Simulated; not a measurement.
# CeB6, a composed functional: a self-consistent calculation at fixed positions

Program: an electronic-structure code (development build), plane waves with its own PAW datasets. The cell matches entry 5910033 of the Crystallography Open Database, at 1.015 times its volume per atom.

## Input

Lengths are in Å, energies in eV and positions fractional. Keys for the starting density, mixing and convergence are left out.

```yaml
crystal:
  lattice:
    - [4.14951709, 0.0, 0.0]
    - [0.0, 4.14951709, 0.0]
    - [0.0, 0.0, 4.14951709]
  atoms:
    - { symbol: Ce, position: [0.0, 0.0, 0.0], spin: 1.0 }
    - { symbol: B, position: [0.5, 0.5, 0.207], spin: 0.0 }
    - { symbol: B, position: [0.5, 0.5, 0.793], spin: 0.0 }
    - { symbol: B, position: [0.207, 0.5, 0.5], spin: 0.0 }
    - { symbol: B, position: [0.793, 0.5, 0.5], spin: 0.0 }
    - { symbol: B, position: [0.5, 0.207, 0.5], spin: 0.0 }
    - { symbol: B, position: [0.5, 0.793, 0.5], spin: 0.0 }
kpoints:
  mp_grid: { grid: [4, 4, 4], shift: [0.0, 0.0, 0.0] }
magnetization:
  spin_polarized: true
scf:
  occupations: { method: fermi_dirac }
  lower_state_search: "off"
hamiltonian:
  pseudopotentials: { kind: paw }
  xc:
    exchange: { pbe: { weight: 1.0, kappa: 1.208, mu: 0.1485 } }
    correlation: { lda: 1.0 }
basis:
  ecutwfc: 420
```

## Result

- Free energy: -7518.1306 eV per cell, -1074.0187 eV per atom (its zero depends on the PAW datasets)
- Energy extrapolated to zero smearing: -7518.0265 eV per cell
- Valence electrons: 30
- k-points at the start of the run: 10
- Spin: collinear
- Total spin moment of the cell: about 1.0 μB

Electrons near each atom are the smooth valence density's integral over a sphere (radii in Å: Ce 1.40, B 1.15). The spheres may overlap, only waves up to 11 Å⁻¹ are summed, and the values aren't ionic charges. The spin moments are the program's own, from other spheres that don't overlap.

| Atom | Electrons | Spin moment, μB |
|---|---|---|
| Ce 1 | 9.32 | 0.85 |
| B 2 | 3.67 | 0.00 |
| B 3 | 3.67 | 0.00 |
| B 4 | 3.67 | 0.00 |
| B 5 | 3.67 | 0.00 |
| B 6 | 3.67 | 0.00 |
| B 7 | 3.67 | 0.00 |

Long-wave Fourier components of the smooth valence density, as its integral over the cell times exp(-iG·r), in electrons:

| h k l | d, Å | Re | Im |
|---|---|---|---|
| 0 0 1 | 4.149 | -0.13 | 0.00 |
| 0 1 0 | 4.149 | -0.13 | 0.00 |
| 1 0 0 | 4.149 | -0.13 | 0.00 |
| 0 1 1 | 2.934 | 5.72 | 0.00 |
| 0 1 -1 | 2.934 | 5.72 | 0.00 |
| 1 0 1 | 2.934 | 5.72 | 0.00 |
| 1 0 -1 | 2.934 | 5.72 | 0.00 |
| 1 1 0 | 2.934 | 5.72 | 0.00 |
| 1 -1 0 | 2.934 | 5.72 | 0.00 |
| 1 1 1 | 2.396 | 4.50 | 0.00 |
| 1 1 -1 | 2.396 | 4.50 | 0.00 |
| 1 -1 1 | 2.396 | 4.50 | 0.00 |
| 1 -1 -1 | 2.396 | 4.50 | 0.00 |
| 0 0 2 | 2.075 | 3.32 | 0.00 |

This state isn't known to be the ground state. An open f shell has many self-consistent states, and a run often ends in a higher one.
